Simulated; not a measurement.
# Rh2LuSi2, HSE06 with spin-orbit coupling: a self-consistent calculation at fixed positions

Program: an electronic-structure code (development build), plane waves with its own PAW datasets. The cell is strained, with displaced atoms. It was generated, and needn't be a real material.

## Input

Lengths are in Å, energies in eV and positions fractional. Keys for the starting density, mixing and convergence are left out.

```yaml
crystal:
  lattice:
    - [-0.012788, 3.910208, -0.004733]
    - [3.94899, -0.012788, -0.003833]
    - [1.97283, 1.954549, -4.859095]
  atoms:
    - { symbol: Rh, position: [0.701234, 0.225993, 0.553295] }
    - { symbol: Rh, position: [0.20231, 0.735448, 0.538779] }
    - { symbol: Lu, position: [0.969125, 0.99952, 0.997731] }
    - { symbol: Si, position: [0.377705, 0.323649, 0.289048] }
    - { symbol: Si, position: [0.62078, 0.617513, 0.754079] }
kpoints:
  mp_grid: { grid: [3, 3, 2], shift: [0, 0, 0] }
magnetization:
  noncollinear: true
  spin_orbit: true
scf:
  occupations: { method: gaussian, width: 0.0267 }
hamiltonian:
  pseudopotentials: { kind: paw_fr }
  xc: hse06
basis:
  ecutwfc: 420
```

## Result

The hybrid ran on the mesh above. Its free energy and density were then corrected to a 5×5×4 mesh, by adding the change that a PBE run showed between the two meshes.

- Free energy: -28818.6345 eV per cell, -5763.7269 eV per atom (its zero depends on the PAW datasets)
- Valence electrons: 67
- k-points at the start of the run: 10
- Spin: spinor wavefunctions, with every site's spin moment under 0.01 μB

Electrons near each atom are the smooth valence density's integral over a sphere (radii in Å: Rh 1.40, Lu 1.40, Si 1.40). The spheres may overlap, only waves up to 11 Å⁻¹ are summed, and the values aren't ionic charges.

| Atom | Electrons |
|---|---|
| Rh 1 | 17.04 |
| Rh 2 | 17.03 |
| Lu 3 | 22.89 |
| Si 4 | 4.14 |
| Si 5 | 4.70 |

Long-wave Fourier components of the smooth valence density, as its integral over the cell times exp(-iG·r), in electrons:

| h k l | d, Å | Re | Im |
|---|---|---|---|
| 0 0 1 | 4.855 | -6.43 | 8.46 |
| 0 1 1 | 3.660 | 16.9 | 0.13 |
| 0 1 0 | 3.655 | 17.7 | -0.23 |
| 1 0 1 | 3.630 | 15.4 | 4.19 |
| 1 0 0 | 3.624 | 16.1 | 3.64 |
| 1 -1 0 | 2.788 | -2.10 | -0.93 |
| 1 1 1 | 2.769 | -2.25 | 0.79 |
| 0 1 2 | 2.506 | 15.1 | 0.91 |
| 0 1 -1 | 2.501 | 14.9 | -0.42 |
| 1 0 2 | 2.496 | 17.2 | 2.67 |
| 1 0 -1 | 2.490 | 16.5 | 3.31 |
| 0 0 2 | 2.427 | 28.3 | -8.74 |
| 1 -1 1 | 2.418 | 31.4 | 1.32 |
| 1 -1 -1 | 2.417 | 30.0 | 10.5 |

This state isn't known to be the ground state.
